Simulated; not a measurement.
# MnO2H2, PBEsol +U: a self-consistent calculation at fixed positions

Program: an electronic-structure code (development build), plane waves with its own PAW datasets. The cell is a known structure type with other elements put in, then strained and with its atoms displaced. It was generated, and needn't be a real material.

## Input

Lengths are in Å, energies in eV and positions fractional. Keys for the starting density, mixing and convergence are left out.

```yaml
crystal:
  lattice:
    - [1.468869, 2.638724, 0.042088]
    - [-1.598819, 2.713751, 0.034375]
    - [0.0117, 0.066964, 4.732046]
  atoms:
    - { symbol: Mn, position: [0.949044, 0.989564, 0.990664] }
    - { symbol: O, position: [0.332245, 0.338624, 0.236028] }
    - { symbol: O, position: [0.702631, 0.62821, 0.777815] }
    - { symbol: H, position: [0.330022, 0.304858, 0.441827] }
    - { symbol: H, position: [0.674698, 0.67181, 0.577203] }
kpoints:
  mp_grid: { grid: [7, 7, 4], shift: [0.5, 0.0, 0.0] }
magnetization:
  spin_polarized: false
scf:
  occupations: { method: fermi_dirac }
  lower_state_search: "off"
hamiltonian:
  pseudopotentials: { kind: paw }
  xc: pbesol
  hubbard:
    projectors: atomic
    sites: [{ species: Mn, l: d, u: 7.5, j: 0.51 }]
basis:
  ecutwfc: 420
```

## Result

- Free energy: -5015.3613 eV per cell, -1003.0723 eV per atom (its zero depends on the PAW datasets)
- Energy extrapolated to zero smearing: -5015.3203 eV per cell
- Valence electrons: 29
- k-points at the start of the run: 99
- Spin: not polarised

Electrons near each atom are the smooth valence density's integral over a sphere (radii in Å: Mn 1.40, O 0.95, H 0.66). The spheres may overlap, only waves up to 11 Å⁻¹ are summed, and the values aren't ionic charges.

| Atom | Electrons |
|---|---|
| Mn 1 | 14.84 |
| O 2 | 5.85 |
| O 3 | 5.91 |
| H 4 | 1.03 |
| H 5 | 1.09 |

Eigenvalues of the Hubbard occupation matrices (for one spin):

- Mn 1 3d: 0.20 0.22 0.60 0.99 0.99

Long-wave Fourier components of the smooth valence density, as its integral over the cell times exp(-iG·r), in electrons:

| h k l | d, Å | Re | Im |
|---|---|---|---|
| 0 0 1 | 4.731 | 12.7 | 0.74 |
| 0 1 0 | 2.717 | 4.26 | 0.08 |
| 1 1 0 | 2.673 | 4.45 | 3.65 |
| 1 0 0 | 2.605 | 5.43 | 3.38 |
| 0 1 1 | 2.365 | 2.41 | 0.71 |
| 0 0 2 | 2.365 | 1.97 | 1.62 |
| 1 1 1 | 2.356 | 14.6 | 3.51 |
| 0 1 -1 | 2.347 | 14.4 | 0.90 |
| 1 0 1 | 2.300 | 1.19 | 4.26 |
| 1 1 -1 | 2.299 | 1.63 | 2.56 |
| 1 0 -1 | 2.264 | 14.8 | 1.83 |
| 1 1 2 | 1.797 | 8.84 | 2.95 |
| 0 1 2 | 1.792 | 8.94 | 1.24 |
| 0 1 -2 | 1.776 | 9.80 | 0.31 |

This state isn't known to be the ground state.
